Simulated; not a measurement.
# Ni2S4Ag2, a composed functional: a self-consistent calculation at fixed positions

Program: an electronic-structure code (development build), plane waves with its own PAW datasets. The cell is a known structure type with other elements put in, then strained and with its atoms displaced. It was generated, and needn't be a real material.

## Input

Lengths are in Å, energies in eV and positions fractional. Keys for the starting density, mixing and convergence are left out.

```yaml
crystal:
  lattice:
    - [1.769409, 3.073316, -0.002459]
    - [-1.774794, 3.076425, -0.001157]
    - [-0.005309, -0.008516, 14.501215]
  atoms:
    - { symbol: Ni, position: [0.965831, 0.989067, 0.004857] }
    - { symbol: Ni, position: [0.001585, 0.029355, 0.48181] }
    - { symbol: S, position: [0.284169, 0.352044, 0.083606] }
    - { symbol: S, position: [0.593276, 0.719331, 0.592198] }
    - { symbol: S, position: [0.304562, 0.35482, 0.412238] }
    - { symbol: S, position: [0.676472, 0.656212, 0.926941] }
    - { symbol: Ag, position: [0.310011, 0.332717, 0.250847] }
    - { symbol: Ag, position: [0.634812, 0.673394, 0.74308] }
kpoints:
  mp_grid: { grid: [6, 6, 2], shift: [0.0, 0.5, 0.0] }
magnetization:
  spin_polarized: false
scf:
  occupations: { method: fermi_dirac, width: 0.0522 }
  lower_state_search: "off"
hamiltonian:
  pseudopotentials: { kind: paw }
  xc: { exchange: { pbe: 0.33, b88: 0.67 }, correlation: lda }
basis:
  ecutwfc: 420
```

## Result

- Free energy: -30748.8105 eV per cell, -3843.6013 eV per atom (its zero depends on the PAW datasets)
- Energy extrapolated to zero smearing: -30748.7812 eV per cell
- Valence electrons: 98
- k-points at the start of the run: 36
- Spin: not polarised

Electrons near each atom are the smooth valence density's integral over a sphere (radii in Å: Ni 1.38, S 1.32, Ag 1.40). The spheres may overlap, only waves up to 11 Å⁻¹ are summed, and the values aren't ionic charges.

| Atom | Electrons |
|---|---|
| Ni 1 | 17.88 |
| Ni 2 | 17.66 |
| S 3 | 5.39 |
| S 4 | 5.35 |
| S 5 | 5.48 |
| S 6 | 5.33 |
| Ag 7 | 18.07 |
| Ag 8 | 18.08 |

Long-wave Fourier components of the smooth valence density, as its integral over the cell times exp(-iG·r), in electrons:

| h k l | d, Å | Re | Im |
|---|---|---|---|
| 0 0 1 | 14.501 | -0.40 | -2.77 |
| 0 0 2 | 7.251 | 8.71 | 0.94 |
| 0 0 3 | 4.834 | 5.13 | -6.73 |
| 0 0 4 | 3.625 | 48.8 | 7.43 |
| 1 1 0 | 3.075 | 8.41 | -1.26 |
| 0 1 0 | 3.073 | 9.56 | -0.77 |
| 1 0 0 | 3.068 | 8.95 | -0.84 |
| 1 1 -1 | 3.009 | -26.6 | 4.74 |
| 1 1 1 | 3.007 | 25.5 | 8.61 |
| 0 1 1 | 3.006 | -27.3 | 1.97 |
| 0 1 -1 | 3.006 | 26.7 | 3.53 |
| 1 0 -1 | 3.003 | 26.8 | 10.1 |
| 1 0 1 | 3.001 | -24.3 | -3.18 |
| 0 0 5 | 2.900 | -0.12 | -9.27 |

This state isn't known to be the ground state.
